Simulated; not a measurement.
# Ba2YbReO6, a composed functional: a self-consistent calculation at fixed positions

Program: an electronic-structure code (development build), plane waves with its own PAW datasets. The cell is strained, with displaced atoms. It was generated, and needn't be a real material.

## Input

Lengths are in Å, energies in eV and positions fractional. Keys for the starting density, mixing and convergence are left out.

```yaml
crystal:
  lattice:
    - [-0.014041, 4.159639, 4.238588]
    - [4.240296, -0.041157, 4.265704]
    - [4.171188, 4.117647, 0.027951]
  atoms:
    - { symbol: Ba, position: [0.243614, 0.242307, 0.252141] }
    - { symbol: Ba, position: [0.734722, 0.745236, 0.753309] }
    - { symbol: Yb, position: [0.487617, 0.511811, 0.497031] }
    - { symbol: Re, position: [0.989702, 0.005206, 0.019746] }
    - { symbol: O, position: [0.754619, 0.256599, 0.241995] }
    - { symbol: O, position: [0.264861, 0.750833, 0.237096] }
    - { symbol: O, position: [0.247168, 0.744481, 0.752321] }
    - { symbol: O, position: [0.759784, 0.25491, 0.743084] }
    - { symbol: O, position: [0.253412, 0.242605, 0.747862] }
    - { symbol: O, position: [0.741673, 0.764375, 0.243462] }
kpoints:
  mp_grid: { grid: [4, 4, 4], shift: [0.5, 0.5, 0.5] }
magnetization:
  spin_polarized: false
scf:
  occupations: { method: fermi_dirac, width: 0.1242 }
  lower_state_search: "off"
hamiltonian:
  pseudopotentials: { kind: paw }
  xc: { exchange: b88, correlation: lyp }
basis:
  ecutwfc: 420
```

## Result

- Free energy: -40073.7373 eV per cell, -4007.3737 eV per atom (its zero depends on the PAW datasets)
- Energy extrapolated to zero smearing: -40073.5435 eV per cell
- Valence electrons: 95
- k-points at the start of the run: 32
- Spin: not polarised

Electrons near each atom are the smooth valence density's integral over a sphere (radii in Å: Ba 1.40, Yb 1.40, Re 1.40, O 0.95). The spheres may overlap, only waves up to 11 Å⁻¹ are summed, and the values aren't ionic charges.

| Atom | Electrons |
|---|---|
| Ba 1 | 7.37 |
| Ba 2 | 7.37 |
| Yb 3 | 22.74 |
| Re 4 | 13.59 |
| O 5 | 5.70 |
| O 6 | 5.73 |
| O 7 | 5.67 |
| O 8 | 5.66 |
| O 9 | 5.67 |
| O 10 | 5.68 |

Long-wave Fourier components of the smooth valence density, as the integral over the cell of the density times exp(-iG·r), in electrons:

| h k l | d, Å | Re | Im |
|---|---|---|---|
| 0 1 0 | 4.906 | -8.45 | 1.13 |
| 1 0 0 | 4.865 | -9.45 | -0.90 |
| 1 1 1 | 4.842 | -8.62 | -1.41 |
| 0 0 1 | 4.800 | -8.13 | -1.65 |
| 1 1 0 | 4.238 | 29.4 | -1.83 |
| 0 1 1 | 4.212 | 29.1 | -2.59 |
| 1 0 1 | 4.159 | 29.2 | 1.41 |
| 1 2 1 | 3.007 | 22.2 | -1.48 |
| 1 -1 0 | 2.989 | 21.9 | 4.36 |
| 2 1 1 | 2.969 | 21.8 | 3.18 |
| 1 0 -1 | 2.968 | 21.7 | 2.09 |
| 0 1 -1 | 2.968 | 21.9 | 0.57 |
| 1 1 2 | 2.930 | 21.4 | -0.62 |
| 1 2 0 | 2.563 | -9.68 | 1.11 |

This state isn't known to be the ground state.
